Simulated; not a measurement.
# NaScSe2, PBE: a self-consistent calculation at fixed positions

Program: an electronic-structure code (development build), plane waves with its own PAW datasets. The cell matches entry 7062019 of the Crystallography Open Database, at 0.979 times its volume per atom.

## Input

Lengths are in Å, energies in eV and positions fractional. Keys for the starting density, mixing and convergence are left out.

```yaml
crystal:
  lattice:
    - [1.945938, 3.370463, 0.0]
    - [-1.945938, 3.370463, 0.0]
    - [0.0, -2.246972, 6.85472]
  atoms:
    - { symbol: Na, position: [0.0, 0.0, 0.0] }
    - { symbol: Sc, position: [0.5, 0.5, 0.5] }
    - { symbol: Se, position: [0.23958, 0.23958, 0.71874] }
    - { symbol: Se, position: [0.76042, 0.76042, 0.28126] }
kpoints:
  mp_grid: { grid: [5, 5, 3], shift: [0.5, 0.5, 0.0] }
magnetization:
  spin_polarized: false
scf:
  occupations: { method: fermi_dirac }
  lower_state_search: "off"
hamiltonian:
  pseudopotentials: { kind: paw }
  xc: pbe
basis:
  ecutwfc: 420
```

## Result

- Free energy: -14566.7271 eV per cell, -3641.6818 eV per atom (its zero depends on the PAW datasets)
- Energy extrapolated to zero smearing: -14566.7271 eV per cell
- Valence electrons: 52
- k-points at the start of the run: 24
- Spin: not polarised

Electrons near each atom are the smooth valence density's integral over a sphere (radii in Å: Na 1.40, Sc 1.40, Se 1.40). The spheres may overlap, only waves up to 11 Å⁻¹ are summed, and the values aren't ionic charges.

| Atom | Electrons |
|---|---|
| Na 1 | 8.25 |
| Sc 2 | 9.55 |
| Se 3 | 15.16 |
| Se 4 | 15.16 |

Long-wave Fourier components of the smooth valence density, as its integral over the cell times exp(-iG·r), in electrons:

| h k l | d, Å | Re | Im |
|---|---|---|---|
| 0 0 1 | 6.855 | -7.07 | 0.00 |
| 0 0 2 | 3.427 | -7.99 | 0.00 |
| 0 1 0 | 3.326 | 1.66 | 0.00 |
| 1 0 0 | 3.326 | 1.66 | 0.00 |
| 1 1 -1 | 3.326 | 1.66 | 0.00 |
| 0 1 -1 | 3.203 | -9.20 | 0.00 |
| 1 0 -1 | 3.203 | -9.20 | 0.00 |
| 1 1 0 | 3.203 | -9.20 | 0.00 |
| 0 1 1 | 2.819 | 32.7 | 0.00 |
| 1 0 1 | 2.819 | 32.7 | 0.00 |
| 1 1 -2 | 2.819 | 32.7 | 0.00 |
| 0 1 -2 | 2.607 | 7.09 | 0.00 |
| 1 0 -2 | 2.607 | 7.09 | 0.00 |
| 1 1 1 | 2.607 | 7.09 | 0.00 |

This state isn't known to be the ground state.
